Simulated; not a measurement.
# In2Tl2S4, r2SCAN: a self-consistent calculation at fixed positions

Program: an electronic-structure code (development build), plane waves with its own PAW datasets. The cell is a known structure type with other elements put in, then strained and with its atoms displaced. It was generated, and needn't be a real material.

## Input

Lengths are in Å, energies in eV and positions fractional. Keys for the starting density, mixing and convergence are left out.

```yaml
crystal:
  lattice:
    - [-3.909405, 3.943179, 3.360854]
    - [3.898854, -3.961238, 3.36971]
    - [4.012374, 4.064208, -3.382152]
  atoms:
    - { symbol: In, position: [0.738343, 0.241563, 0.486271] }
    - { symbol: In, position: [0.23752, 0.735902, 0.495847] }
    - { symbol: Tl, position: [0.250045, 0.226234, 0.979181] }
    - { symbol: Tl, position: [0.747654, 0.766212, 0.033594] }
    - { symbol: S, position: [0.643845, 0.146303, 0.828382] }
    - { symbol: S, position: [0.177507, 0.359318, 0.541289] }
    - { symbol: S, position: [0.327496, 0.830209, 0.196969] }
    - { symbol: S, position: [0.816993, 0.66327, 0.495815] }
kpoints:
  mp_grid: { grid: [4, 4, 3], shift: [0.5, 0.5, 0.0] }
magnetization:
  spin_polarized: false
scf:
  occupations: { method: fermi_dirac }
  lower_state_search: "off"
hamiltonian:
  pseudopotentials: { kind: paw }
  xc: r2scan
basis:
  ecutwfc: 500
```

## Result

- Free energy: -37769.2388 eV per cell, -4721.1548 eV per atom (its zero depends on the PAW datasets)
- Energy extrapolated to zero smearing: -37769.2387 eV per cell
- Valence electrons: 76
- k-points at the start of the run: 24
- Spin: not polarised

Electrons near each atom are the smooth valence density's integral over a sphere (radii in Å: In 1.40, Tl 1.40, S 1.32). The spheres may overlap, only waves up to 11 Å⁻¹ are summed, and the values aren't ionic charges.

| Atom | Electrons |
|---|---|
| In 1 | 11.46 |
| In 2 | 11.59 |
| Tl 3 | 11.15 |
| Tl 4 | 11.14 |
| S 5 | 5.27 |
| S 6 | 5.34 |
| S 7 | 5.38 |
| S 8 | 5.28 |

Long-wave Fourier components of the smooth valence density, as the integral over the cell of the density times exp(-iG·r), in electrons:

| h k l | d, Å | Re | Im |
|---|---|---|---|
| 0 0 1 | 5.700 | -6.33 | -1.19 |
| 1 -1 0 | 5.555 | -5.47 | -0.20 |
| 0 1 -1 | 5.165 | -0.72 | -0.67 |
| 1 0 0 | 5.138 | -1.20 | -0.38 |
| 1 0 -1 | 5.133 | -4.26 | 0.02 |
| 0 1 0 | 5.118 | 1.87 | 0.79 |
| 1 -1 1 | 4.003 | 28.2 | 0.40 |
| 1 -1 -1 | 3.955 | 29.2 | -1.29 |
| 1 1 -1 | 3.365 | -19.0 | -0.61 |
| 0 1 -2 | 3.189 | -11.9 | -1.96 |
| 1 0 1 | 3.173 | -4.68 | 0.12 |
| 1 0 -2 | 3.169 | 5.30 | 1.89 |
| 0 1 1 | 3.156 | 13.6 | -0.88 |
| 1 -2 1 | 3.134 | 9.12 | -0.26 |

This state isn't known to be the ground state.
